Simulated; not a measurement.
# K2In2Te4, ωPBEh: a self-consistent calculation at fixed positions

Program: an electronic-structure code (development build), plane waves with its own PAW datasets. The cell is strained, with displaced atoms. It was generated, and needn't be a real material.

## Input

Lengths are in Å, energies in eV and positions fractional. Keys for the starting density, mixing and convergence are left out.

```yaml
crystal:
  lattice:
    - [-4.274843, 4.295418, 3.5383]
    - [4.224426, -4.415262, 3.619937]
    - [4.0538, 4.194219, -3.67922]
  atoms:
    - { symbol: K, position: [0.172666, 0.161228, 0.950888] }
    - { symbol: K, position: [0.688114, 0.681021, 0.99482] }
    - { symbol: In, position: [0.748582, 0.230958, 0.488614] }
    - { symbol: In, position: [0.291138, 0.781641, 0.53897] }
    - { symbol: Te, position: [0.136914, 0.283927, 0.473884] }
    - { symbol: Te, position: [0.386288, 0.860619, 0.198749] }
    - { symbol: Te, position: [0.831603, 0.655152, 0.519363] }
    - { symbol: Te, position: [0.66057, 0.134139, 0.832911] }
kpoints:
  mp_grid: { grid: [2, 2, 2], shift: [0, 0, 0] }
magnetization:
  spin_polarized: false
scf:
  occupations: { method: cold, width: 0.1859 }
hamiltonian:
  pseudopotentials: { kind: paw }
  xc: wpbeh
basis:
  ecutwfc: 420
```

## Result

The hybrid ran on the mesh above. Its free energy and density were then corrected to a 4×4×3 mesh, by adding the change that a PBE run showed between the two meshes.

- Free energy: -42202.0011 eV per cell, -5275.2501 eV per atom (its zero depends on the PAW datasets)
- Valence electrons: 108
- k-points at the start of the run: 8
- Spin: not polarised

Electrons near each atom are the smooth valence density's integral over a sphere (radii in Å: K 1.40, In 1.40, Te 1.40). The spheres may overlap, only waves up to 11 Å⁻¹ are summed, and the values aren't ionic charges.

| Atom | Electrons |
|---|---|
| K 1 | 7.88 |
| K 2 | 7.85 |
| In 3 | 11.92 |
| In 4 | 11.77 |
| Te 5 | 14.23 |
| Te 6 | 14.48 |
| Te 7 | 14.22 |
| Te 8 | 14.48 |

Long-wave Fourier components of the smooth valence density, as the integral over the cell of the density times exp(-iG·r), in electrons:

| h k l | d, Å | Re | Im |
|---|---|---|---|
| 1 -1 0 | 6.083 | -19.8 | 4.18 |
| 0 0 1 | 5.768 | -22.9 | 2.63 |
| 0 1 -1 | 5.561 | 1.45 | 0.73 |
| 1 0 -1 | 5.452 | -2.45 | -1.82 |
| 1 0 0 | 5.378 | -4.09 | 4.70 |
| 0 1 0 | 5.369 | 11.2 | -1.41 |
| 1 -1 1 | 4.239 | 12.1 | 1.46 |
| 1 -1 -1 | 4.135 | 5.90 | -0.50 |
| 1 1 -1 | 3.577 | 16.7 | -1.57 |
| 1 -2 1 | 3.428 | 28.6 | -7.71 |
| 2 -1 0 | 3.361 | 35.6 | -4.24 |
| 1 -2 0 | 3.355 | -35.3 | 7.84 |
| 2 -1 -1 | 3.352 | -29.6 | 1.85 |
| 0 1 -2 | 3.332 | -37.8 | -7.06 |

This state isn't known to be the ground state.
